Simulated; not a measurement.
# KAg2PS4, PBEsol: a self-consistent calculation at fixed positions

Program: an electronic-structure code (development build), plane waves with its own PAW datasets. The cell is a known structure type with other elements put in, at an estimated volume, with no exact symmetry. It was generated, and needn't be a real material.

## Input

Lengths are in Å, energies in eV and positions fractional. Keys for the starting density, mixing and convergence are left out.

```yaml
crystal:
  lattice:
    - [-2.97858976, 2.90497333, 3.78088113]
    - [3.07861112, -3.301564, 4.18495911]
    - [3.09244191, 3.41541616, -4.10357437]
  atoms:
    - { symbol: K, position: [0.511172, 0.498685, 0.022879] }
    - { symbol: Ag, position: [0.732355, 0.26035, 0.496726] }
    - { symbol: Ag, position: [0.239366, 0.762322, 0.504858] }
    - { symbol: P, position: [0.023164, 0.029171, 0.015643] }
    - { symbol: S, position: [0.310824, 0.307782, 0.352274] }
    - { symbol: S, position: [0.678333, 0.040326, 0.025811] }
    - { symbol: S, position: [0.951381, 0.945906, 0.625704] }
    - { symbol: S, position: [0.030119, 0.676522, 0.97841] }
kpoints:
  mp_grid: { grid: [4, 4, 4], shift: [0.0, 0.5, 0.0] }
magnetization:
  spin_polarized: false
scf:
  occupations: { method: fermi_dirac, width: 0.0944 }
  lower_state_search: "off"
hamiltonian:
  pseudopotentials: { kind: paw }
  xc: pbesol
basis:
  ecutwfc: 420
```

## Result

- Free energy: -20841.4631 eV per cell, -2605.1829 eV per atom (its zero depends on the PAW datasets)
- Energy extrapolated to zero smearing: -20841.4631 eV per cell
- Valence electrons: 76
- k-points at the start of the run: 32
- Spin: not polarised

Electrons near each atom are the smooth valence density's integral over a sphere (radii in Å: K 1.40, Ag 1.40, P 1.39, S 1.32). The spheres may overlap, only waves up to 11 Å⁻¹ are summed, and the values aren't ionic charges.

| Atom | Electrons |
|---|---|
| K 1 | 7.90 |
| Ag 2 | 18.34 |
| Ag 3 | 18.21 |
| P 4 | 6.40 |
| S 5 | 6.07 |
| S 6 | 5.69 |
| S 7 | 5.68 |
| S 8 | 5.56 |

Long-wave Fourier components of the smooth valence density, as the integral over the cell of the density times exp(-iG·r), in electrons:

| h k l | d, Å | Re | Im |
|---|---|---|---|
| 0 1 -1 | 5.193 | 2.54 | -0.36 |
| 0 1 0 | 4.937 | 1.42 | -0.43 |
| 1 0 -1 | 4.803 | 0.05 | -1.24 |
| 1 0 0 | 4.704 | 0.54 | 0.34 |
| 0 0 1 | 4.491 | -18.7 | -1.60 |
| 1 -1 0 | 4.322 | -17.9 | -5.65 |
| 1 1 -1 | 3.966 | -23.5 | -0.91 |
| 1 -1 1 | 3.147 | 26.2 | 2.55 |
| 1 -1 -1 | 3.083 | 24.7 | 5.09 |
| 0 2 -1 | 3.062 | 32.2 | -11.5 |
| 1 1 -2 | 3.052 | 31.6 | 10.3 |
| 1 1 0 | 2.900 | 29.8 | 7.53 |
| 2 0 -1 | 2.800 | 29.8 | -3.60 |
| 0 1 -2 | 2.749 | -4.91 | 4.71 |

This state isn't known to be the ground state.
